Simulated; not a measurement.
# BrI2NLi6, PBE: a self-consistent calculation at fixed positions

Program: an electronic-structure code (development build), plane waves with its own PAW datasets. The cell matches entry 4004106 of the Crystallography Open Database, at 1.017 times its volume per atom.

## Input

Lengths are in Å, energies in eV and positions fractional. Keys for the starting density, mixing and convergence are left out.

```yaml
crystal:
  lattice:
    - [0.0, 4.657114, 4.657114]
    - [4.657114, 0.0, 4.657114]
    - [4.657114, 4.657114, 0.0]
  atoms:
    - { symbol: Br, position: [0.0, 0.0, 0.0] }
    - { symbol: I, position: [0.75, 0.75, 0.75] }
    - { symbol: I, position: [0.25, 0.25, 0.25] }
    - { symbol: "N", position: [0.5, 0.5, 0.5] }
    - { symbol: Li, position: [0.6834, 0.3166, 0.6834] }
    - { symbol: Li, position: [0.6834, 0.3166, 0.3166] }
    - { symbol: Li, position: [0.3166, 0.6834, 0.3166] }
    - { symbol: Li, position: [0.3166, 0.6834, 0.6834] }
    - { symbol: Li, position: [0.6834, 0.6834, 0.3166] }
    - { symbol: Li, position: [0.3166, 0.3166, 0.6834] }
kpoints:
  mp_grid: { grid: [4, 4, 4], shift: [0.0, 0.0, 0.0] }
magnetization:
  spin_polarized: false
scf:
  occupations: { method: fermi_dirac }
  lower_state_search: "off"
hamiltonian:
  pseudopotentials: { kind: paw }
  xc: pbe
basis:
  ecutwfc: 420
```

## Result

- Free energy: -19429.2473 eV per cell, -1942.9247 eV per atom (its zero depends on the PAW datasets)
- Energy extrapolated to zero smearing: -19429.2473 eV per cell
- Valence electrons: 64
- k-points at the start of the run: 8
- Spin: not polarised

Electrons near each atom are the smooth valence density's integral over a sphere (radii in Å: Br 1.40, I 1.40, N 1.02, Li 1.40). The spheres may overlap, only waves up to 11 Å⁻¹ are summed, and the values aren't ionic charges.

| Atom | Electrons |
|---|---|
| Br 1 | 6.08 |
| I 2 | 15.09 |
| I 3 | 15.09 |
| N 4 | 5.15 |
| Li 5 | 3.45 |
| Li 6 | 3.45 |
| Li 7 | 3.45 |
| Li 8 | 3.45 |
| Li 9 | 3.45 |
| Li 10 | 3.45 |

Long-wave Fourier components of the smooth valence density, as its integral over the cell times exp(-iG·r), in electrons:

| h k l | d, Å | Re | Im |
|---|---|---|---|
| 0 0 1 | 5.378 | -5.32 | 0.00 |
| 0 1 0 | 5.378 | -5.32 | 0.00 |
| 1 0 0 | 5.378 | -5.32 | 0.00 |
| 1 1 1 | 5.378 | -5.32 | 0.00 |
| 0 1 1 | 4.657 | -11.2 | 0.00 |
| 1 0 1 | 4.657 | -11.2 | 0.00 |
| 1 1 0 | 4.657 | -11.2 | 0.00 |
| 0 1 -1 | 3.293 | 28.1 | 0.00 |
| 1 0 -1 | 3.293 | 28.1 | 0.00 |
| 1 1 2 | 3.293 | 28.1 | 0.00 |
| 1 2 1 | 3.293 | 28.1 | 0.00 |
| 1 -1 0 | 3.293 | 28.1 | 0.00 |
| 2 1 1 | 3.293 | 28.1 | 0.00 |
| 0 1 2 | 2.808 | -0.55 | 0.00 |

This state isn't known to be the ground state.
